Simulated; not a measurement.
# P6Yb2, PBE +U: a self-consistent calculation at fixed positions

Program: an electronic-structure code (development build), plane waves with its own PAW datasets. The cell is a known structure type with other elements put in, at an estimated volume. It was generated, and needn't be a real material.

## Input

Lengths are in Å, energies in eV and positions fractional. Keys for the starting density, mixing and convergence are left out.

```yaml
crystal:
  lattice:
    - [4.20896996, 0.0, 0.0]
    - [0.0, 8.41793991, 0.0]
    - [0.0, 0.0, 4.10591649]
  atoms:
    - { symbol: P, position: [0.0, 0.25, 0.5] }
    - { symbol: P, position: [0.0, 0.75, 0.5] }
    - { symbol: P, position: [0.5, 0.0, 0.5] }
    - { symbol: P, position: [0.5, 0.5, 0.5] }
    - { symbol: P, position: [0.5, 0.25, 0.0] }
    - { symbol: P, position: [0.5, 0.75, 0.0] }
    - { symbol: Yb, position: [0.0, 0.0, 0.0] }
    - { symbol: Yb, position: [0.0, 0.5, 0.0] }
kpoints:
  mp_grid: { grid: [4, 2, 5], shift: [0.0, 0.0, 0.0] }
magnetization:
  spin_polarized: true
scf:
  occupations: { method: fermi_dirac, width: 0.1047 }
hamiltonian:
  pseudopotentials: { kind: paw }
  xc: pbe
  hubbard:
    projectors: all-electron-ortho-atomic
    sites: [{ species: Yb, l: f, u_eff: 5.58 }]
basis:
  ecutwfc: 420
```

## Result

- Free energy: -32124.8477 eV per cell, -4015.6060 eV per atom (its zero depends on the PAW datasets)
- Energy extrapolated to zero smearing: -32124.8016 eV per cell
- Valence electrons: 78
- k-points at the start of the run: 22 (the crystal's symmetry wasn't imposed)
- Spin: collinear, with every site's spin moment under 0.01 μB

Electrons near each atom are the smooth valence density's integral over a sphere (radii in Å: P 1.39, Yb 1.40). The spheres may overlap, only waves up to 11 Å⁻¹ are summed, and the values aren't ionic charges.

| Atom | Electrons |
|---|---|
| P 1 | 4.23 |
| P 2 | 4.23 |
| P 3 | 4.23 |
| P 4 | 4.23 |
| P 5 | 4.22 |
| P 6 | 4.22 |
| Yb 7 | 22.23 |
| Yb 8 | 22.23 |

Long-wave Fourier components of the smooth valence density, as its integral over the cell times exp(-iG·r), in electrons:

| h k l | d, Å | Re | Im |
|---|---|---|---|
| 1 0 0 | 4.209 | 32.9 | 0.00 |
| 0 2 0 | 4.209 | 32.9 | 0.00 |
| 0 0 1 | 4.106 | 32.7 | 0.00 |
| 1 2 0 | 2.976 | 29.4 | 0.00 |
| 1 -2 0 | 2.976 | 29.4 | 0.00 |
| 1 0 1 | 2.939 | 29.2 | 0.00 |
| 1 0 -1 | 2.939 | 29.2 | 0.00 |
| 0 2 1 | 2.939 | 29.2 | 0.00 |
| 0 2 -1 | 2.939 | 29.2 | 0.00 |
| 1 2 1 | 2.410 | 33.7 | 0.00 |
| 1 2 -1 | 2.410 | 33.7 | 0.00 |
| 1 -2 1 | 2.410 | 33.7 | 0.00 |
| 1 -2 -1 | 2.410 | 33.7 | 0.00 |
| 2 0 0 | 2.104 | 27.8 | 0.00 |

This state isn't known to be the ground state.
